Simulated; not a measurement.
# In4Ag2, a composed functional: a self-consistent calculation at fixed positions

Program: an electronic-structure code (development build), plane waves with its own PAW datasets. The cell is strained, with displaced atoms. It was generated, and needn't be a real material.

## Input

Lengths are in Å, energies in eV and positions fractional. Keys for the starting density, mixing and convergence are left out.

```yaml
crystal:
  lattice:
    - [-3.384267, 3.52016, 2.755413]
    - [3.363437, -3.547019, 2.762795]
    - [3.37434, 3.537092, -2.788299]
  atoms:
    - { symbol: In, position: [0.601701, 0.077885, 0.761635] }
    - { symbol: In, position: [0.200168, 0.403079, 0.550912] }
    - { symbol: In, position: [0.336204, 0.846632, 0.171256] }
    - { symbol: In, position: [0.82151, 0.628332, 0.503717] }
    - { symbol: Ag, position: [0.202203, 0.20339, 0.944009] }
    - { symbol: Ag, position: [0.710912, 0.714307, 0.979614] }
kpoints:
  mp_grid: { grid: [4, 4, 4], shift: [0.5, 0.5, 0.5] }
magnetization:
  spin_polarized: false
scf:
  occupations: { method: gaussian, width: 0.0583 }
  lower_state_search: "off"
hamiltonian:
  pseudopotentials: { kind: paw }
  xc: { exchange: r2scan, correlation: pbesol }
basis:
  ecutwfc: 500
```

## Result

- Free energy: -37707.6110 eV per cell, -6284.6018 eV per atom (its zero depends on the PAW datasets)
- Energy extrapolated to zero smearing: -37707.6083 eV per cell
- Valence electrons: 90
- k-points at the start of the run: 32
- Spin: not polarised

Electrons near each atom are the smooth valence density's integral over a sphere (radii in Å: In 1.40, Ag 1.40). The spheres may overlap, only waves up to 11 Å⁻¹ are summed, and the values aren't ionic charges.

| Atom | Electrons |
|---|---|
| In 1 | 11.47 |
| In 2 | 11.53 |
| In 3 | 11.42 |
| In 4 | 11.46 |
| Ag 5 | 18.22 |
| Ag 6 | 18.24 |

Long-wave Fourier components of the smooth valence density, as its integral over the cell times exp(-iG·r), in electrons:

| h k l | d, Å | Re | Im |
|---|---|---|---|
| 1 -1 0 | 4.880 | 18.3 | 1.52 |
| 0 0 1 | 4.866 | 16.6 | 12.3 |
| 0 1 -1 | 4.367 | 2.00 | 0.66 |
| 1 0 0 | 4.327 | -4.78 | -2.79 |
| 1 0 -1 | 4.285 | -2.21 | -1.23 |
| 0 1 0 | 4.253 | 0.45 | 5.08 |
| 1 -1 1 | 3.529 | 12.8 | 7.06 |
| 1 -1 -1 | 3.369 | 20.8 | -5.95 |
| 1 1 -1 | 2.759 | 3.61 | -3.82 |
| 0 1 -2 | 2.731 | -24.9 | 1.69 |
| 1 -2 1 | 2.728 | 15.7 | -0.84 |
| 2 -1 0 | 2.716 | 22.1 | 0.83 |
| 1 0 1 | 2.703 | -11.5 | -2.52 |
| 1 0 -2 | 2.673 | 16.5 | 0.31 |

This state isn't known to be the ground state.
